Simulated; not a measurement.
# Cs2TeBr6, r2SCAN: a self-consistent calculation at fixed positions

Program: an electronic-structure code (development build), plane waves with its own PAW datasets. The cell is disordered. It was generated, and needn't be a real material.

## Input

Lengths are in Å, energies in eV and positions fractional. Keys for the starting density, mixing and convergence are left out.

```yaml
crystal:
  lattice:
    - [8.518515, 0.292187, -0.034553]
    - [-0.439783, 6.004665, 1.126733]
    - [0.668859, 0.300795, 6.442133]
  atoms:
    - { symbol: Cs, position: [0.836875, 0.172861, 0.917596] }
    - { symbol: Cs, position: [0.581872, 0.492498, 0.379642] }
    - { symbol: Te, position: [0.128268, 0.670717, 0.368233] }
    - { symbol: Br, position: [0.854222, 0.917629, 0.470954] }
    - { symbol: Br, position: [0.137795, 0.180317, 0.464863] }
    - { symbol: Br, position: [0.393827, 0.008721, 0.254351] }
    - { symbol: Br, position: [0.401619, 0.387099, 0.921422] }
    - { symbol: Br, position: [0.056301, 0.70913, 0.813544] }
    - { symbol: Br, position: [0.362399, 0.84943, 0.881935] }
kpoints:
  mp_grid: { grid: [2, 3, 3], shift: [0.0, 0.0, 0.0] }
magnetization:
  spin_polarized: false
scf:
  occupations: { method: fermi_dirac, width: 0.0507 }
  lower_state_search: "off"
hamiltonian:
  pseudopotentials: { kind: paw }
  xc: r2scan
basis:
  ecutwfc: 500
```

## Result

- Free energy: -35127.3582 eV per cell, -3903.0398 eV per atom (its zero depends on the PAW datasets)
- Energy extrapolated to zero smearing: -35127.3292 eV per cell
- Valence electrons: 76
- k-points at the start of the run: 10
- Spin: not polarised

Electrons near each atom are the smooth valence density's integral over a sphere (radii in Å: Cs 1.40, Te 1.40, Br 1.40). The spheres may overlap, only waves up to 11 Å⁻¹ are summed, and the values aren't ionic charges.

| Atom | Electrons |
|---|---|
| Cs 1 | 6.68 |
| Cs 2 | 6.68 |
| Te 3 | 13.76 |
| Br 4 | 6.10 |
| Br 5 | 6.01 |
| Br 6 | 6.05 |
| Br 7 | 5.99 |
| Br 8 | 6.05 |
| Br 9 | 5.97 |

Long-wave Fourier components of the smooth valence density, as the integral over the cell of the density times exp(-iG·r), in electrons:

| h k l | d, Å | Re | Im |
|---|---|---|---|
| 1 0 0 | 8.463 | 7.15 | -14.7 |
| 0 0 1 | 6.284 | -8.23 | -7.40 |
| 0 1 0 | 5.962 | 0.56 | 9.62 |
| 1 0 1 | 5.340 | -15.2 | 3.62 |
| 1 -1 0 | 5.026 | -7.38 | -5.58 |
| 0 1 1 | 4.915 | 6.06 | -5.33 |
| 1 0 -1 | 4.795 | -5.19 | 0.82 |
| 1 1 0 | 4.736 | 11.4 | 11.7 |
| 1 1 1 | 4.318 | 3.00 | -1.78 |
| 2 0 0 | 4.232 | 3.30 | -1.49 |
| 1 -1 -1 | 4.186 | -1.06 | 0.57 |
| 0 1 -1 | 3.907 | -1.87 | -8.72 |
| 2 0 1 | 3.708 | -10.1 | 18.4 |
| 1 -1 1 | 3.707 | -9.41 | 5.65 |

This state isn't known to be the ground state.
